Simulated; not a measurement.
# TbCo3B2, PBE: a self-consistent calculation at fixed positions

Program: an electronic-structure code (development build), plane waves with its own PAW datasets. The cell is a known structure type with other elements put in, at an estimated volume. It was generated, and needn't be a real material.

## Input

Lengths are in Å, energies in eV and positions fractional. Keys for the starting density, mixing and convergence are left out.

```yaml
crystal:
  lattice:
    - [5.050548, 0.0, 0.0]
    - [-2.525274, 4.373907, 0.0]
    - [0.0, 0.0, 3.042608]
  atoms:
    - { symbol: Tb, position: [0.0, 0.0, 0.0] }
    - { symbol: Co, position: [0.5, 0.0, 0.5] }
    - { symbol: Co, position: [0.5, 0.5, 0.5] }
    - { symbol: Co, position: [0.0, 0.5, 0.5] }
    - { symbol: B, position: [0.3333, 0.6667, 0.0] }
    - { symbol: B, position: [0.6666, 0.3333, 0.0] }
kpoints:
  mp_grid: { grid: [4, 4, 6], shift: [0.0, 0.0, 0.0] }
magnetization:
  spin_polarized: false
scf:
  occupations: { method: fermi_dirac, width: 0.0305 }
  lower_state_search: "off"
hamiltonian:
  pseudopotentials: { kind: paw }
  xc: pbe
basis:
  ecutwfc: 420
```

## Result

- Free energy: -25631.2142 eV per cell, -4271.8690 eV per atom (its zero depends on the PAW datasets)
- Energy extrapolated to zero smearing: -25631.1545 eV per cell
- Valence electrons: 76
- k-points at the start of the run: 28
- Spin: not polarised

Electrons near each atom are the smooth valence density's integral over a sphere (radii in Å: Tb 1.40, Co 1.39, B 1.15). The spheres may overlap, only waves up to 11 Å⁻¹ are summed, and the values aren't ionic charges.

| Atom | Electrons |
|---|---|
| Tb 1 | 16.94 |
| Co 2 | 17.25 |
| Co 3 | 17.25 |
| Co 4 | 17.25 |
| B 5 | 2.92 |
| B 6 | 2.92 |

Long-wave Fourier components of the smooth valence density, as its integral over the cell times exp(-iG·r), in electrons:

| h k l | d, Å | Re | Im |
|---|---|---|---|
| 0 1 0 | 4.374 | -2.03 | 0.00 |
| 1 0 0 | 4.374 | -2.03 | 0.00 |
| 1 -1 0 | 4.374 | -2.03 | 0.00 |
| 0 0 1 | 3.043 | -23.5 | 0.00 |
| 1 1 0 | 2.525 | 0.46 | 0.00 |
| 1 -2 0 | 2.525 | 0.46 | 0.00 |
| 2 -1 0 | 2.525 | 0.46 | 0.00 |
| 0 1 1 | 2.498 | 20.3 | 0.00 |
| 0 1 -1 | 2.498 | 20.3 | 0.00 |
| 1 0 1 | 2.498 | 20.3 | 0.00 |
| 1 0 -1 | 2.498 | 20.3 | 0.00 |
| 1 -1 1 | 2.498 | 20.3 | 0.00 |
| 1 -1 -1 | 2.498 | 20.3 | 0.00 |
| 0 2 0 | 2.187 | 38.6 | 0.00 |

This state isn't known to be the ground state.
